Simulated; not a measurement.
# Bi2Cl6, PBE: a self-consistent calculation at fixed positions

Program: an electronic-structure code (development build), plane waves with its own PAW datasets. The cell is a known structure type with other elements put in, at an estimated volume. It was generated, and needn't be a real material.

## Input

Lengths are in Å, energies in eV and positions fractional. Keys for the starting density, mixing and convergence are left out.

```yaml
crystal:
  lattice:
    - [3.760864, 6.514007, 0.0]
    - [-3.760864, 6.514007, 0.0]
    - [0.0, 0.0, 4.268668]
  atoms:
    - { symbol: Bi, position: [0.3333, 0.3334, 0.25] }
    - { symbol: Bi, position: [0.6666, 0.6667, 0.75] }
    - { symbol: Cl, position: [0.3882, 0.9136, 0.25] }
    - { symbol: Cl, position: [0.0864, 0.3018, 0.75] }
    - { symbol: Cl, position: [0.6982, 0.3882, 0.25] }
    - { symbol: Cl, position: [0.6118, 0.0864, 0.75] }
    - { symbol: Cl, position: [0.9136, 0.6982, 0.25] }
    - { symbol: Cl, position: [0.3018, 0.6118, 0.75] }
kpoints:
  mp_grid: { grid: [3, 3, 4], shift: [0.0, 0.0, 0.5] }
magnetization:
  spin_polarized: false
scf:
  occupations: { method: fermi_dirac, width: 0.0914 }
  lower_state_search: "off"
hamiltonian:
  pseudopotentials: { kind: paw }
  xc: pbe
basis:
  ecutwfc: 420
```

## Result

- Free energy: -31277.4422 eV per cell, -3909.6803 eV per atom (its zero depends on the PAW datasets)
- Energy extrapolated to zero smearing: -31277.4422 eV per cell
- Valence electrons: 72
- k-points at the start of the run: 10
- Spin: not polarised

Electrons near each atom are the smooth valence density's integral over a sphere (radii in Å: Bi 1.40, Cl 1.28). The spheres may overlap, only waves up to 11 Å⁻¹ are summed, and the values aren't ionic charges.

| Atom | Electrons |
|---|---|
| Bi 1 | 12.41 |
| Bi 2 | 12.41 |
| Cl 3 | 6.17 |
| Cl 4 | 6.17 |
| Cl 5 | 6.17 |
| Cl 6 | 6.17 |
| Cl 7 | 6.17 |
| Cl 8 | 6.17 |

Long-wave Fourier components of the smooth valence density, as the integral over the cell of the density times exp(-iG·r), in electrons:

| h k l | d, Å | Re | Im |
|---|---|---|---|
| 0 1 0 | 6.514 | -15.2 | 0.00 |
| 1 0 0 | 6.514 | -15.2 | 0.00 |
| 1 1 0 | 6.514 | -15.2 | 0.00 |
| 1 -1 0 | 3.761 | 8.69 | 0.01 |
| 1 2 0 | 3.761 | 8.69 | -0.01 |
| 2 1 0 | 3.761 | 8.69 | 0.01 |
| 0 1 1 | 3.570 | -8.62 | 0.01 |
| 0 1 -1 | 3.570 | 8.62 | -0.01 |
| 1 0 1 | 3.570 | -8.62 | 0.00 |
| 1 0 -1 | 3.570 | 8.62 | 0.00 |
| 1 1 1 | 3.570 | 8.62 | 0.00 |
| 1 1 -1 | 3.570 | -8.62 | 0.00 |
| 0 2 0 | 3.257 | -9.53 | 0.01 |
| 2 0 0 | 3.257 | -9.53 | -0.01 |

This state isn't known to be the ground state.
